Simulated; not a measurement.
# Pd2I6, PBEsol: a self-consistent calculation at fixed positions

Program: an electronic-structure code (development build), plane waves with its own PAW datasets. The cell is a known structure type with other elements put in, at an estimated volume. It was generated, and needn't be a real material.

## Input

Lengths are in Å, energies in eV and positions fractional. Keys for the starting density, mixing and convergence are left out.

```yaml
crystal:
  lattice:
    - [7.088499, 0.0, 0.0]
    - [-3.544249, 6.138823, 0.0]
    - [0.0, 0.0, 7.46701]
  atoms:
    - { symbol: Pd, position: [0.3333, 0.6667, 0.25] }
    - { symbol: Pd, position: [0.6666, 0.3333, 0.75] }
    - { symbol: I, position: [0.0393, 0.357, 0.25] }
    - { symbol: I, position: [0.6823, 0.0393, 0.75] }
    - { symbol: I, position: [0.643, 0.6823, 0.25] }
    - { symbol: I, position: [0.9607, 0.643, 0.75] }
    - { symbol: I, position: [0.3177, 0.9607, 0.25] }
    - { symbol: I, position: [0.357, 0.3177, 0.75] }
kpoints:
  mp_grid: { grid: [3, 3, 3], shift: [0.0, 0.0, 0.5] }
magnetization:
  spin_polarized: false
scf:
  occupations: { method: fermi_dirac }
  lower_state_search: "off"
hamiltonian:
  pseudopotentials: { kind: paw }
  xc: pbesol
basis:
  ecutwfc: 420
```

## Result

- Free energy: -58397.2722 eV per cell, -7299.6590 eV per atom (its zero depends on the PAW datasets)
- Energy extrapolated to zero smearing: -58397.1124 eV per cell
- Valence electrons: 138
- k-points at the start of the run: 10
- Spin: not polarised

Electrons near each atom are the smooth valence density's integral over a sphere (radii in Å: Pd 1.40, I 1.40). The spheres may overlap, only waves up to 11 Å⁻¹ are summed, and the values aren't ionic charges.

| Atom | Electrons |
|---|---|
| Pd 1 | 18.54 |
| Pd 2 | 18.54 |
| I 3 | 15.39 |
| I 4 | 15.39 |
| I 5 | 15.39 |
| I 6 | 15.39 |
| I 7 | 15.39 |
| I 8 | 15.39 |

Long-wave Fourier components of the smooth valence density, as its integral over the cell times exp(-iG·r), in electrons:

| h k l | d, Å | Re | Im |
|---|---|---|---|
| 0 1 0 | 6.139 | -17.9 | 0.00 |
| 1 0 0 | 6.139 | -18.0 | 0.00 |
| 1 -1 0 | 6.139 | -18.0 | 0.00 |
| 0 1 1 | 4.742 | 35.8 | 0.00 |
| 0 1 -1 | 4.742 | -35.8 | 0.00 |
| 1 0 1 | 4.742 | -35.8 | -0.01 |
| 1 0 -1 | 4.742 | 35.8 | 0.01 |
| 1 -1 1 | 4.742 | 35.8 | 0.01 |
| 1 -1 -1 | 4.742 | -35.8 | -0.01 |
| 0 0 2 | 3.733 | -97.1 | 0.00 |
| 1 1 0 | 3.544 | -6.78 | 0.01 |
| 1 -2 0 | 3.544 | -6.78 | 0.01 |
| 2 -1 0 | 3.544 | -6.78 | 0.02 |
| 1 1 1 | 3.202 | -52.9 | 0.00 |

This state isn't known to be the ground state.
